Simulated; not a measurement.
# Sc3As5Li2Be2, r2SCAN: a self-consistent calculation at fixed positions

Program: an electronic-structure code (development build), plane waves with its own PAW datasets. The cell is a stack of two films. It was generated, and needn't be a real material.

## Input

Lengths are in Å, energies in eV and positions fractional. Keys for the starting density, mixing and convergence are left out.

```yaml
crystal:
  lattice:
    - [3.811225, -0.010346, -0.02463]
    - [0.010346, -3.840973, -0.00167]
    - [-0.099155, 0.006723, 15.303815]
  atoms:
    - { symbol: Sc, position: [0.494716, 0.940801, 0.083838] }
    - { symbol: Sc, position: [0.00856, 0.345427, 0.285603] }
    - { symbol: Sc, position: [0.56776, 0.793907, 0.458179] }
    - { symbol: As, position: [0.075624, 0.357329, 0.082047] }
    - { symbol: As, position: [0.453092, 0.886885, 0.288406] }
    - { symbol: As, position: [0.045161, 0.281718, 0.471159] }
    - { symbol: As, position: [0.59933, 0.873615, 0.679117] }
    - { symbol: As, position: [0.136215, 0.354176, 0.858909] }
    - { symbol: Li, position: [0.61588, 0.938374, 0.886363] }
    - { symbol: Li, position: [0.09464, 0.38838, 0.636423] }
    - { symbol: Be, position: [0.081044, 0.008436, 0.775335] }
    - { symbol: Be, position: [0.544722, 0.406695, 0.752476] }
kpoints:
  mp_grid: { grid: [5, 5, 2], shift: [0.0, 0.5, 0.0] }
magnetization:
  spin_polarized: false
scf:
  occupations: { method: fermi_dirac }
  lower_state_search: "off"
hamiltonian:
  pseudopotentials: { kind: paw }
  xc: r2scan
basis:
  ecutwfc: 500
```

## Result

- Free energy: -31349.9819 eV per cell, -2612.4985 eV per atom (its zero depends on the PAW datasets)
- Energy extrapolated to zero smearing: -31349.9651 eV per cell
- Valence electrons: 118
- k-points at the start of the run: 26
- Spin: not polarised

Electrons near each atom are the smooth valence density's integral over a sphere (radii in Å: Sc 1.40, As 1.40, Li 1.40, Be 1.31). The spheres may overlap, only waves up to 11 Å⁻¹ are summed, and the values aren't ionic charges.

| Atom | Electrons |
|---|---|
| Sc 1 | 9.62 |
| Sc 2 | 9.52 |
| Sc 3 | 9.51 |
| As 4 | 14.36 |
| As 5 | 14.37 |
| As 6 | 14.32 |
| As 7 | 14.33 |
| As 8 | 14.45 |
| Li 9 | 2.75 |
| Li 10 | 2.73 |
| Be 11 | 2.42 |
| Be 12 | 2.08 |

Long-wave Fourier components of the smooth valence density, as its integral over the cell times exp(-iG·r), in electrons:

| h k l | d, Å | Re | Im |
|---|---|---|---|
| 0 0 1 | 15.303 | -5.07 | -10.2 |
| 0 0 2 | 7.651 | -2.44 | 3.50 |
| 0 0 3 | 5.101 | -1.95 | -14.2 |
| 0 1 0 | 3.841 | 5.58 | -11.5 |
| 0 0 4 | 3.826 | -1.26 | -10.7 |
| 1 0 0 | 3.811 | 2.05 | -11.7 |
| 0 1 -1 | 3.726 | -5.38 | -7.22 |
| 0 1 1 | 3.725 | -7.73 | -12.1 |
| 1 0 -1 | 3.709 | 11.1 | -10.0 |
| 1 0 1 | 3.687 | 0.52 | -10.8 |
| 0 1 -2 | 3.434 | -15.0 | -4.75 |
| 0 1 2 | 3.432 | -0.67 | -17.7 |
| 1 0 -2 | 3.429 | 5.40 | -9.29 |
| 1 0 2 | 3.394 | 20.6 | 5.63 |

This state isn't known to be the ground state.
